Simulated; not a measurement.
# NdCuSi3, PBE: a self-consistent calculation at fixed positions

Program: an electronic-structure code (development build), plane waves with its own PAW datasets. The cell is a known structure type with other elements put in, then strained and with its atoms displaced. It was generated, and needn't be a real material.

## Input

Lengths are in Å, energies in eV and positions fractional. Keys for the starting density, mixing and convergence are left out.

```yaml
crystal:
  lattice:
    - [0.090072, 4.136818, 0.025911]
    - [4.156142, 0.090072, -0.018674]
    - [2.14625, 2.081333, -4.981994]
  atoms:
    - { symbol: Nd, position: [0.113672, 0.087651, 0.758734] }
    - { symbol: Cu, position: [0.574871, 0.538998, 0.945326] }
    - { symbol: Si, position: [0.92078, 0.436477, 0.213832] }
    - { symbol: Si, position: [0.444947, 0.882819, 0.273552] }
    - { symbol: Si, position: [0.81476, 0.762183, 0.493617] }
kpoints:
  mp_grid: { grid: [5, 5, 4], shift: [0.0, 0.0, 0.0] }
magnetization:
  spin_polarized: false
scf:
  occupations: { method: fermi_dirac }
  lower_state_search: "off"
hamiltonian:
  pseudopotentials: { kind: paw }
  xc: pbe
basis:
  ecutwfc: 420
```

## Result

- Free energy: -15863.1994 eV per cell, -3172.6399 eV per atom (its zero depends on the PAW datasets)
- Energy extrapolated to zero smearing: -15862.9097 eV per cell
- Valence electrons: 45
- k-points at the start of the run: 51
- Spin: not polarised

Electrons near each atom are the smooth valence density's integral over a sphere (radii in Å: Nd 1.40, Cu 1.40, Si 1.40). The spheres may overlap, only waves up to 11 Å⁻¹ are summed, and the values aren't ionic charges.

| Atom | Electrons |
|---|---|
| Nd 1 | 11.62 |
| Cu 2 | 18.88 |
| Si 3 | 3.47 |
| Si 4 | 3.52 |
| Si 5 | 3.77 |

Long-wave Fourier components of the smooth valence density, as its integral over the cell times exp(-iG·r), in electrons:

| h k l | d, Å | Re | Im |
|---|---|---|---|
| 0 0 1 | 4.985 | 14.3 | 11.0 |
| 0 1 1 | 3.847 | -11.2 | 3.55 |
| 1 0 0 | 3.836 | -7.18 | 3.69 |
| 0 1 0 | 3.821 | -8.44 | 1.88 |
| 1 0 1 | 3.801 | -9.78 | 6.83 |
| 1 1 1 | 2.996 | 19.0 | -2.91 |
| 1 -1 0 | 2.868 | 19.0 | -4.24 |
| 0 1 2 | 2.607 | -16.6 | -1.66 |
| 1 0 -1 | 2.607 | -12.7 | 5.08 |
| 0 1 -1 | 2.583 | -14.2 | 2.03 |
| 1 0 2 | 2.574 | -16.2 | 1.04 |
| 1 1 0 | 2.571 | 10.4 | -14.5 |
| 1 1 2 | 2.565 | 12.4 | 5.95 |
| 1 -1 -1 | 2.503 | 9.89 | -13.0 |

This state isn't known to be the ground state.
